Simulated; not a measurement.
# O8Pt4, PBEsol: a self-consistent calculation at fixed positions

Program: an electronic-structure code (development build), plane waves with its own PAW datasets. The cell is a crystal's, with a point defect. It was generated, and needn't be a real material.

## Input

Lengths are in Å, energies in eV and positions fractional. Keys for the starting density, mixing and convergence are left out.

```yaml
crystal:
  lattice:
    - [5.272436, 0.222135, 0.003276]
    - [-2.443844, 4.624893, 0.048408]
    - [0.005317, 0.093791, 9.237619]
  atoms:
    - { symbol: O, position: [0.998134, 0.016331, 0.003222] }
    - { symbol: Pt, position: [0.033078, 0.020242, 0.498222] }
    - { symbol: O, position: [0.365887, 0.702205, 0.060413] }
    - { symbol: Pt, position: [0.676518, 0.30516, 0.54812] }
    - { symbol: Pt, position: [0.330922, 0.635195, 0.42714] }
    - { symbol: Pt, position: [0.656793, 0.308056, 0.942065] }
    - { symbol: O, position: [0.764638, 0.636123, 0.262488] }
    - { symbol: O, position: [0.174399, 0.831251, 0.744854] }
    - { symbol: O, position: [0.355834, 0.203877, 0.251169] }
    - { symbol: O, position: [0.164539, 0.345073, 0.74328] }
    - { symbol: O, position: [0.852563, 0.179828, 0.269222] }
    - { symbol: O, position: [0.671445, 0.845856, 0.743285] }
kpoints:
  mp_grid: { grid: [4, 4, 2], shift: [0.5, 0.5, 0.0] }
magnetization:
  spin_polarized: false
scf:
  occupations: { method: gaussian, width: 0.0308 }
  lower_state_search: "off"
hamiltonian:
  pseudopotentials: { kind: paw }
  xc: pbesol
basis:
  ecutwfc: 420
```

## Result

- Free energy: -53967.6274 eV per cell, -4497.3023 eV per atom (its zero depends on the PAW datasets)
- Energy extrapolated to zero smearing: -53967.6159 eV per cell
- Valence electrons: 120
- k-points at the start of the run: 16
- Spin: not polarised

Electrons near each atom are the smooth valence density's integral over a sphere (radii in Å: O 0.95, Pt 1.40). The spheres may overlap, only waves up to 11 Å⁻¹ are summed, and the values aren't ionic charges.

| Atom | Electrons |
|---|---|
| O 1 | 5.03 |
| Pt 2 | 16.29 |
| O 3 | 5.05 |
| Pt 4 | 16.30 |
| Pt 5 | 16.27 |
| Pt 6 | 16.08 |
| O 7 | 5.06 |
| O 8 | 5.06 |
| O 9 | 5.06 |
| O 10 | 5.07 |
| O 11 | 5.07 |
| O 12 | 5.07 |

Long-wave Fourier components of the smooth valence density, as the integral over the cell of the density times exp(-iG·r), in electrons:

| h k l | d, Å | Re | Im |
|---|---|---|---|
| 0 0 1 | 9.236 | -23.0 | 1.16 |
| 1 0 0 | 4.765 | -2.51 | 6.08 |
| 0 1 0 | 4.723 | 1.32 | -14.6 |
| 0 0 2 | 4.618 | 23.0 | 9.95 |
| 1 -1 0 | 4.442 | -0.26 | -2.66 |
| 1 0 1 | 4.253 | -12.0 | 9.79 |
| 0 1 1 | 4.241 | 2.70 | 0.53 |
| 1 0 -1 | 4.217 | -2.19 | 6.60 |
| 0 1 -1 | 4.170 | -6.44 | -6.17 |
| 1 -1 -1 | 4.018 | -10.8 | -1.79 |
| 1 -1 1 | 3.988 | 0.52 | -12.0 |
| 0 1 2 | 3.337 | -0.62 | -15.4 |
| 1 0 2 | 3.333 | 2.18 | 1.16 |
| 1 0 -2 | 3.299 | -4.80 | 7.41 |

This state isn't known to be the ground state.
